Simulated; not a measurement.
# LiPtF6, a composed functional: a self-consistent calculation at fixed positions

Program: an electronic-structure code (development build), plane waves with its own PAW datasets. The cell is a known structure type with other elements put in, then strained and with its atoms displaced. It was generated, and needn't be a real material.

## Input

Lengths are in Å, energies in eV and positions fractional. Keys for the starting density, mixing and convergence are left out.

```yaml
crystal:
  lattice:
    - [5.104452, -0.04434, 0.028388]
    - [-2.590626, 4.379451, -0.031198]
    - [0.052489, -2.923449, 4.832158]
  atoms:
    - { symbol: Li, position: [0.988938, 0.992622, 0.006851] }
    - { symbol: Pt, position: [0.481388, 0.988032, 0.50437] }
    - { symbol: F, position: [0.263297, 0.161809, 0.734041] }
    - { symbol: F, position: [0.58432, 0.854947, 0.746257] }
    - { symbol: F, position: [0.897098, 0.460955, 0.722135] }
    - { symbol: F, position: [0.722472, 0.839838, 0.264032] }
    - { symbol: F, position: [0.438668, 0.164325, 0.270713] }
    - { symbol: F, position: [0.112262, 0.532391, 0.27396] }
kpoints:
  mp_grid: { grid: [4, 5, 4], shift: [0.5, 0.0, 0.0] }
magnetization:
  spin_polarized: false
scf:
  occupations: { method: fermi_dirac, width: 0.1332 }
  lower_state_search: "off"
hamiltonian:
  pseudopotentials: { kind: paw }
  xc: { exchange: { pbe: 0.55, rpw86: 0.45 }, correlation: lyp }
basis:
  ecutwfc: 420
```

## Result

- Free energy: -17621.6157 eV per cell, -2202.7020 eV per atom (its zero depends on the PAW datasets)
- Energy extrapolated to zero smearing: -17621.4535 eV per cell
- Valence electrons: 63
- k-points at the start of the run: 40
- Spin: not polarised

Electrons near each atom are the smooth valence density's integral over a sphere (radii in Å: Li 1.40, Pt 1.40, F 0.96). The spheres may overlap, only waves up to 11 Å⁻¹ are summed, and the values aren't ionic charges.

| Atom | Electrons |
|---|---|
| Li 1 | 2.70 |
| Pt 2 | 17.43 |
| F 3 | 6.66 |
| F 4 | 6.64 |
| F 5 | 6.63 |
| F 6 | 6.64 |
| F 7 | 6.63 |
| F 8 | 6.69 |

Long-wave Fourier components of the smooth valence density, as its integral over the cell times exp(-iG·r), in electrons:

| h k l | d, Å | Re | Im |
|---|---|---|---|
| 0 0 1 | 4.821 | -16.1 | 0.32 |
| 1 -1 0 | 4.226 | -14.4 | 0.56 |
| 1 0 0 | 4.190 | -13.9 | -0.89 |
| 0 1 -1 | 4.180 | -13.1 | -1.06 |
| 1 -1 1 | 3.805 | 16.3 | 0.99 |
| 1 0 -1 | 3.731 | 14.4 | 1.15 |
| 0 1 0 | 3.719 | 15.6 | 0.34 |
| 1 0 1 | 2.794 | 10.3 | 2.07 |
| 0 1 -2 | 2.793 | 10.9 | 1.20 |
| 1 -1 -1 | 2.785 | 11.5 | 1.11 |
| 2 -1 0 | 2.552 | -3.82 | 1.48 |
| 1 -2 1 | 2.543 | -4.22 | -0.65 |
| 1 1 -1 | 2.506 | -3.57 | 2.53 |
| 1 -1 2 | 2.438 | -5.62 | -1.03 |

This state isn't known to be the ground state.
